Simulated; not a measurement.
# YbP2Pd2, HSE06: a self-consistent calculation at fixed positions

Program: an electronic-structure code (development build), plane waves with its own PAW datasets. The cell is a known structure type with other elements put in, at an estimated volume. It was generated, and needn't be a real material.

## Input

Lengths are in Å, energies in eV and positions fractional. Keys for the starting density, mixing and convergence are left out.

```yaml
crystal:
  lattice:
    - [0.0, 3.943193, 0.0]
    - [3.943193, 0.0, 0.0]
    - [1.971597, 1.971597, -4.796165]
  atoms:
    - { symbol: Yb, position: [0.0, 0.0, 0.0] }
    - { symbol: P, position: [0.375, 0.375, 0.25] }
    - { symbol: P, position: [0.625, 0.625, 0.75] }
    - { symbol: Pd, position: [0.75, 0.25, 0.5] }
    - { symbol: Pd, position: [0.25, 0.75, 0.5] }
kpoints:
  mp_grid: { grid: [3, 3, 2], shift: [0, 0, 0] }
magnetization:
  spin_polarized: false
scf:
  occupations: { method: fermi_dirac }
hamiltonian:
  pseudopotentials: { kind: paw }
  xc: hse06
basis:
  ecutwfc: 420
```

## Result

The hybrid ran on the mesh above. Its free energy and density were then corrected to a 5×5×4 mesh, by adding the change that a PBE run showed between the two meshes.

- Free energy: -29260.5286 eV per cell, -5852.1057 eV per atom (its zero depends on the PAW datasets)
- Valence electrons: 70
- k-points at the start of the run: 8
- Spin: not polarised

Electrons near each atom are the smooth valence density's integral over a sphere (radii in Å: Yb 1.40, P 1.39, Pd 1.40). The spheres may overlap, only waves up to 11 Å⁻¹ are summed, and the values aren't ionic charges.

| Atom | Electrons |
|---|---|
| Yb 1 | 22.23 |
| P 2 | 5.25 |
| P 3 | 5.25 |
| Pd 4 | 18.00 |
| Pd 5 | 18.00 |

Long-wave Fourier components of the smooth valence density, as its integral over the cell times exp(-iG·r), in electrons:

| h k l | d, Å | Re | Im |
|---|---|---|---|
| 0 0 1 | 4.796 | -9.75 | 0.00 |
| 0 1 0 | 3.647 | 14.8 | 0.00 |
| 1 0 0 | 3.647 | 14.8 | 0.00 |
| 0 1 1 | 3.647 | 14.8 | 0.00 |
| 1 0 1 | 3.647 | 14.8 | 0.00 |
| 1 1 1 | 2.788 | -3.27 | 0.00 |
| 1 -1 0 | 2.788 | -3.27 | 0.00 |
| 0 1 2 | 2.484 | 16.0 | 0.00 |
| 0 1 -1 | 2.484 | 16.0 | 0.00 |
| 1 0 2 | 2.484 | 16.0 | 0.00 |
| 1 0 -1 | 2.484 | 16.0 | 0.00 |
| 1 1 0 | 2.410 | 33.2 | 0.00 |
| 1 1 2 | 2.410 | 33.2 | 0.00 |
| 1 -1 1 | 2.410 | 33.2 | 0.00 |

This state isn't known to be the ground state.
